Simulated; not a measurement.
# N2Sm4S3, PBE: a self-consistent calculation at fixed positions

Program: an electronic-structure code (development build), plane waves with its own PAW datasets. The cell is a slab in vacuum. It was generated, and needn't be a real material.

## Input

Lengths are in Å, energies in eV and positions fractional. Keys for the starting density, mixing and convergence are left out.

```yaml
crystal:
  lattice:
    - [3.81544, 0.0, 0.0]
    - [0.225599, 10.063067, 0.0]
    - [0.0, 0.0, 15.170972]
  atoms:
    - { symbol: "N", position: [0.817871, 0.995118, 0.290155] }
    - { symbol: "N", position: [0.748507, 0.609156, 0.020541] }
    - { symbol: Sm, position: [0.790736, 0.775033, 0.290217] }
    - { symbol: Sm, position: [0.74004, 0.827113, 0.031173] }
    - { symbol: S, position: [0.789768, 0.48773, 0.224467] }
    - { symbol: S, position: [0.765068, 0.105085, 0.090548] }
    - { symbol: S, position: [0.266204, 0.804204, 0.15908] }
    - { symbol: Sm, position: [0.234309, 0.527539, 0.090987] }
    - { symbol: Sm, position: [0.303649, 0.067444, 0.223652] }
kpoints:
  mp_grid: { grid: [5, 2, 1], shift: [0.0, 0.0, 0.0] }
magnetization:
  spin_polarized: false
scf:
  occupations: { method: fermi_dirac, width: 0.0245 }
  lower_state_search: "off"
hamiltonian:
  pseudopotentials: { kind: paw }
  xc: pbe
basis:
  ecutwfc: 420
```

## Result

- Free energy: -36442.8538 eV per cell, -4049.2060 eV per atom (its zero depends on the PAW datasets)
- Energy extrapolated to zero smearing: -36442.7576 eV per cell
- Valence electrons: 92
- k-points at the start of the run: 6
- Spin: not polarised

Electrons near each atom are the smooth valence density's integral over a sphere (radii in Å: N 1.02, Sm 1.40, S 1.32). The spheres may overlap, only waves up to 11 Å⁻¹ are summed, and the values aren't ionic charges.

| Atom | Electrons |
|---|---|
| N 1 | 4.74 |
| N 2 | 4.71 |
| Sm 3 | 13.81 |
| Sm 4 | 13.85 |
| S 5 | 5.22 |
| S 6 | 5.24 |
| S 7 | 5.48 |
| Sm 8 | 13.74 |
| Sm 9 | 13.79 |

Long-wave Fourier components of the smooth valence density, as its integral over the cell times exp(-iG·r), in electrons:

| h k l | d, Å | Re | Im |
|---|---|---|---|
| 0 0 1 | 15.171 | 39.7 | -61.1 |
| 0 1 0 | 10.063 | 9.91 | 28.8 |
| 0 1 1 | 8.386 | 9.43 | 1.51 |
| 0 1 -1 | 8.386 | -19.5 | 24.7 |
| 0 0 2 | 7.585 | -11.6 | -26.6 |
| 0 1 2 | 6.057 | -14.0 | 11.3 |
| 0 1 -2 | 6.057 | -15.6 | -0.92 |
| 0 0 3 | 5.057 | 11.1 | 1.23 |
| 0 2 0 | 5.032 | 9.07 | -4.82 |
| 0 2 1 | 4.776 | 1.36 | -11.5 |
| 0 2 -1 | 4.776 | 11.3 | 5.33 |
| 0 1 3 | 4.519 | 5.09 | 33.6 |
| 0 1 -3 | 4.519 | -0.23 | 1.92 |
| 0 2 2 | 4.193 | -11.0 | -8.13 |

A later search on this cell and these settings reached a state 1.0 meV per atom lower, so the state above isn't the ground state.
